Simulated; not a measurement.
# NdBrO4Bi2, a composed functional: a self-consistent calculation at fixed positions

Program: an electronic-structure code (development build), plane waves with its own PAW datasets. The cell is a known structure type with other elements put in, at an estimated volume. It was generated, and needn't be a real material.

## Input

Lengths are in Å, energies in eV and positions fractional. Keys for the starting density, mixing and convergence are left out.

```yaml
crystal:
  lattice:
    - [3.926678, 0.0, 0.0]
    - [0.0, 3.926678, 0.0]
    - [0.0, 0.0, 9.063605]
  atoms:
    - { symbol: Nd, position: [0.0, 0.0, 0.0], spin: 3.0 }
    - { symbol: Br, position: [0.0, 0.0, 0.5] }
    - { symbol: O, position: [0.5, 0.0, 0.847] }
    - { symbol: O, position: [0.0, 0.5, 0.847] }
    - { symbol: O, position: [0.5, 0.0, 0.153] }
    - { symbol: O, position: [0.0, 0.5, 0.153] }
    - { symbol: Bi, position: [0.5, 0.5, 0.7191] }
    - { symbol: Bi, position: [0.5, 0.5, 0.2809] }
kpoints:
  mp_grid: { grid: [5, 5, 2], shift: [0.5, 0.5, 0.0] }
magnetization:
  spin_polarized: true
scf:
  occupations: { method: fermi_dirac }
hamiltonian:
  pseudopotentials: { kind: paw }
  xc: { exchange: { slater: 0.14, pbe: 0.86 }, correlation: pbe }
basis:
  ecutwfc: 420
```

## Result

- Free energy: -37002.6916 eV per cell, -4625.3365 eV per atom (its zero depends on the PAW datasets)
- Energy extrapolated to zero smearing: -37002.6517 eV per cell
- Valence electrons: 75
- k-points at the start of the run: 26 (the crystal's symmetry wasn't imposed)
- Spin: collinear
- Total spin moment of the cell: about 2.9 μB

Electrons near each atom are the smooth valence density's integral over a sphere (radii in Å: Nd 1.40, Br 1.40, O 0.95, Bi 1.40). The spheres may overlap, only waves up to 11 Å⁻¹ are summed, and the values aren't ionic charges. The spin moments are the program's own, from other spheres that don't overlap.

| Atom | Electrons | Spin moment, μB |
|---|---|---|
| Nd 1 | 11.61 | 2.81 |
| Br 2 | 6.06 | 0.00 |
| O 3 | 5.66 | -0.02 |
| O 4 | 5.66 | -0.02 |
| O 5 | 5.66 | -0.02 |
| O 6 | 5.66 | -0.02 |
| Bi 7 | 12.68 | 0.00 |
| Bi 8 | 12.68 | 0.00 |

Long-wave Fourier components of the smooth valence density, as its integral over the cell times exp(-iG·r), in electrons:

| h k l | d, Å | Re | Im |
|---|---|---|---|
| 0 0 1 | 9.064 | 14.4 | 0.00 |
| 0 0 2 | 4.532 | -13.0 | 0.00 |
| 0 1 0 | 3.927 | -6.76 | 0.00 |
| 1 0 0 | 3.927 | -6.76 | 0.00 |
| 0 1 1 | 3.603 | 7.93 | 0.00 |
| 0 1 -1 | 3.603 | 7.93 | 0.00 |
| 1 0 1 | 3.603 | 7.93 | 0.00 |
| 1 0 -1 | 3.603 | 7.93 | 0.00 |
| 0 0 3 | 3.021 | -5.12 | 0.00 |
| 0 1 2 | 2.968 | 23.6 | 0.00 |
| 0 1 -2 | 2.968 | 23.6 | 0.00 |
| 1 0 2 | 2.968 | 23.6 | 0.00 |
| 1 0 -2 | 2.968 | 23.6 | 0.00 |
| 1 1 0 | 2.777 | 5.64 | 0.00 |

This state isn't known to be the ground state. An open f shell has many self-consistent states, and a run often ends in a higher one.
